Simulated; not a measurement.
# Te4Na4La4, LDA: a self-consistent calculation at fixed positions

Program: an electronic-structure code (development build), plane waves with its own PAW datasets. The cell is a known structure type with other elements put in, at an estimated volume. It was generated, and needn't be a real material.

## Input

Lengths are in Å, energies in eV and positions fractional. Keys for the starting density, mixing and convergence are left out.

```yaml
crystal:
  lattice:
    - [8.442087, 0.0, 0.0]
    - [0.0, 5.043438, 0.0]
    - [0.0, 0.0, 9.168499]
  atoms:
    - { symbol: Te, position: [0.2486, 0.25, 0.8934] }
    - { symbol: Te, position: [0.2514, 0.75, 0.3934] }
    - { symbol: Te, position: [0.7486, 0.25, 0.6066] }
    - { symbol: Te, position: [0.7514, 0.75, 0.1066] }
    - { symbol: Na, position: [0.0134, 0.25, 0.1947] }
    - { symbol: Na, position: [0.4866, 0.75, 0.6947] }
    - { symbol: Na, position: [0.5134, 0.25, 0.3053] }
    - { symbol: Na, position: [0.9866, 0.75, 0.8053] }
    - { symbol: La, position: [0.1567, 0.25, 0.5751] }
    - { symbol: La, position: [0.3433, 0.75, 0.0751] }
    - { symbol: La, position: [0.6567, 0.25, 0.9249] }
    - { symbol: La, position: [0.8433, 0.75, 0.4249] }
kpoints:
  mp_grid: { grid: [2, 4, 2], shift: [0.5, 0.5, 0.0] }
magnetization:
  spin_polarized: false
scf:
  occupations: { method: fermi_dirac, width: 0.0102 }
  lower_state_search: "off"
hamiltonian:
  pseudopotentials: { kind: paw }
  xc: lda
basis:
  ecutwfc: 420
```

## Result

- Free energy: -57487.7892 eV per cell, -4790.6491 eV per atom (its zero depends on the PAW datasets)
- Energy extrapolated to zero smearing: -57487.7843 eV per cell
- Valence electrons: 144
- k-points at the start of the run: 4
- Spin: not polarised

Electrons near each atom are the smooth valence density's integral over a sphere (radii in Å: Te 1.40, Na 1.40, La 1.40). The spheres may overlap, only waves up to 11 Å⁻¹ are summed, and the values aren't ionic charges.

| Atom | Electrons |
|---|---|
| Te 1 | 14.23 |
| Te 2 | 14.23 |
| Te 3 | 14.23 |
| Te 4 | 14.23 |
| Na 5 | 8.28 |
| Na 6 | 8.28 |
| Na 7 | 8.28 |
| Na 8 | 8.28 |
| La 9 | 8.28 |
| La 10 | 8.28 |
| La 11 | 8.28 |
| La 12 | 8.28 |

Long-wave Fourier components of the smooth valence density, as its integral over the cell times exp(-iG·r), in electrons:

| h k l | d, Å | Re | Im |
|---|---|---|---|
| 1 0 1 | 6.210 | -5.28 | 0.00 |
| 1 0 -1 | 6.210 | -5.28 | 0.00 |
| 0 0 2 | 4.584 | 3.88 | 0.00 |
| 0 1 1 | 4.419 | 13.9 | 0.00 |
| 0 1 -1 | 4.419 | -13.9 | 0.00 |
| 2 0 0 | 4.221 | -28.2 | 0.00 |
| 1 0 2 | 4.029 | 27.8 | 0.00 |
| 1 0 -2 | 4.029 | -27.8 | 0.00 |
| 1 1 1 | 3.915 | -19.7 | 0.00 |
| 1 1 -1 | 3.915 | -19.7 | 0.00 |
| 1 -1 1 | 3.915 | 19.7 | 0.00 |
| 1 -1 -1 | 3.915 | 19.7 | 0.00 |
| 2 0 1 | 3.834 | 5.50 | 0.00 |
| 2 0 -1 | 3.834 | -5.50 | 0.00 |

This state isn't known to be the ground state.
